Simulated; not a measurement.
# Ge2S2Yb2, PBE +U: a self-consistent calculation at fixed positions

Program: an electronic-structure code (development build), plane waves with its own PAW datasets. The cell is a known structure type with other elements put in, at an estimated volume. It was generated, and needn't be a real material.

## Input

Lengths are in Å, energies in eV and positions fractional. Keys for the starting density, mixing and convergence are left out.

```yaml
crystal:
  lattice:
    - [3.76912617, 0.0, 0.0]
    - [0.0, 3.76912617, 0.0]
    - [0.0, 0.0, 8.21371178]
  atoms:
    - { symbol: Ge, position: [0.0, 0.5, 0.632] }
    - { symbol: Ge, position: [0.5, 0.0, 0.368] }
    - { symbol: S, position: [0.0, 0.0, 0.0] }
    - { symbol: S, position: [0.5, 0.5, 0.0] }
    - { symbol: Yb, position: [0.0, 0.5, 0.2888] }
    - { symbol: Yb, position: [0.5, 0.0, 0.7112] }
kpoints:
  mp_grid: { grid: [5, 5, 3], shift: [0.5, 0.5, 0.5] }
magnetization:
  spin_polarized: true
scf:
  occupations: { method: fermi_dirac, width: 0.0545 }
hamiltonian:
  pseudopotentials: { kind: paw }
  xc: pbe
  hubbard:
    projectors: all-electron-ortho-atomic
    sites:
      - { species: Yb, l: f, u_eff: 6.04 }
      - { species: S, l: p, u_eff: 0.0 }
    v: [{ species: [Yb, S], l: [f, p], v: 0.45, r_cut: 3.636 }]
basis:
  ecutwfc: 420
```

## Result

- Free energy: -37983.6004 eV per cell, -6330.6001 eV per atom (its zero depends on the PAW datasets)
- Energy extrapolated to zero smearing: -37983.5653 eV per cell
- Valence electrons: 88
- k-points at the start of the run: 12
- Spin: collinear, with every site's spin moment under 0.01 μB

Electrons near each atom are the smooth valence density's integral over a sphere (radii in Å: Ge 1.40, S 1.32, Yb 1.40). The spheres may overlap, only waves up to 11 Å⁻¹ are summed, and the values aren't ionic charges.

| Atom | Electrons |
|---|---|
| Ge 1 | 12.97 |
| Ge 2 | 12.97 |
| S 3 | 5.14 |
| S 4 | 5.14 |
| Yb 5 | 22.36 |
| Yb 6 | 22.36 |

Long-wave Fourier components of the smooth valence density, as its integral over the cell times exp(-iG·r), in electrons:

| h k l | d, Å | Re | Im |
|---|---|---|---|
| 0 0 1 | 8.214 | -18.0 | 0.00 |
| 0 0 2 | 4.107 | -28.2 | 0.00 |
| 0 1 1 | 3.426 | 0.00 | 19.1 |
| 0 1 -1 | 3.426 | 0.00 | -19.1 |
| 1 0 1 | 3.426 | 0.00 | -19.1 |
| 1 0 -1 | 3.426 | 0.00 | 19.1 |
| 0 1 2 | 2.777 | 0.00 | 3.60 |
| 0 1 -2 | 2.777 | 0.00 | -3.60 |
| 1 0 2 | 2.777 | 0.00 | -3.60 |
| 1 0 -2 | 2.777 | 0.00 | 3.60 |
| 0 0 3 | 2.738 | 39.6 | 0.00 |
| 1 1 0 | 2.665 | -44.3 | 0.00 |
| 1 -1 0 | 2.665 | -44.3 | 0.00 |
| 1 1 1 | 2.535 | 22.4 | 0.00 |

This state isn't known to be the ground state.
